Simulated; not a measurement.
# Li2Si2H8, PBE: a self-consistent calculation at fixed positions

Program: an electronic-structure code (development build), plane waves with its own PAW datasets. The cell is a known structure type with other elements put in, at an estimated volume. It was generated, and needn't be a real material.

## Input

Lengths are in Å, energies in eV and positions fractional. Keys for the starting density, mixing and convergence are left out.

```yaml
crystal:
  lattice:
    - [2.28955, 3.965613, 0.0]
    - [-2.28955, 3.965613, 0.0]
    - [0.0, 0.0, 7.454015]
  atoms:
    - { symbol: Li, position: [0.3333, 0.3334, 0.0] }
    - { symbol: Li, position: [0.6666, 0.6667, 0.5] }
    - { symbol: Si, position: [0.3333, 0.3334, 0.573] }
    - { symbol: Si, position: [0.6666, 0.6667, 0.073] }
    - { symbol: H, position: [0.3333, 0.3334, 0.415] }
    - { symbol: H, position: [0.6666, 0.6667, 0.915] }
    - { symbol: H, position: [0.203, 0.202, 0.626] }
    - { symbol: H, position: [0.798, 0.405, 0.126] }
    - { symbol: H, position: [0.595, 0.203, 0.626] }
    - { symbol: H, position: [0.797, 0.798, 0.126] }
    - { symbol: H, position: [0.202, 0.595, 0.626] }
    - { symbol: H, position: [0.405, 0.797, 0.126] }
kpoints:
  mp_grid: { grid: [5, 5, 3], shift: [0.0, 0.0, 0.5] }
magnetization:
  spin_polarized: false
scf:
  occupations: { method: fermi_dirac, width: 0.0551 }
  lower_state_search: "off"
hamiltonian:
  pseudopotentials: { kind: paw }
  xc: pbe
total_charge: 1
basis:
  ecutwfc: 420
```

## Result

- Free energy: -1789.7215 eV per cell, -149.1435 eV per atom (its zero depends on the PAW datasets)
- Energy extrapolated to zero smearing: -1789.6871 eV per cell
- Valence electrons: 21
- k-points at the start of the run: 38
- Spin: not polarised

Electrons near each atom are the smooth valence density's integral over a sphere (radii in Å: Li 1.40, Si 1.40, H 0.66). The spheres may overlap, only waves up to 11 Å⁻¹ are summed, and the values aren't ionic charges.

| Atom | Electrons |
|---|---|
| Li 1 | 2.33 |
| Li 2 | 2.33 |
| Si 3 | 5.65 |
| Si 4 | 5.65 |
| H 5 | 0.93 |
| H 6 | 0.93 |
| H 7 | 0.98 |
| H 8 | 0.98 |
| H 9 | 0.98 |
| H 10 | 0.98 |
| H 11 | 0.98 |
| H 12 | 0.98 |

Long-wave Fourier components of the smooth valence density, as its integral over the cell times exp(-iG·r), in electrons:

| h k l | d, Å | Re | Im |
|---|---|---|---|
| 1 0 0 | 3.966 | -5.13 | 0.00 |
| 0 1 0 | 3.966 | -5.13 | 0.00 |
| 1 1 0 | 3.966 | -5.12 | 0.00 |
| 0 0 2 | 3.727 | 6.74 | -6.32 |
| 1 0 1 | 3.501 | 2.07 | 1.97 |
| 1 0 -1 | 3.501 | -2.08 | 1.97 |
| 0 1 1 | 3.501 | 2.07 | 1.97 |
| 0 1 -1 | 3.501 | -2.07 | 1.97 |
| 1 1 1 | 3.501 | -2.07 | -1.97 |
| 1 1 -1 | 3.501 | 2.07 | -1.97 |
| 0 1 2 | 2.716 | -2.58 | 0.39 |
| 0 1 -2 | 2.716 | -2.58 | -0.39 |
| 1 0 2 | 2.716 | -2.58 | 0.39 |
| 1 0 -2 | 2.716 | -2.58 | -0.39 |

This state isn't known to be the ground state.
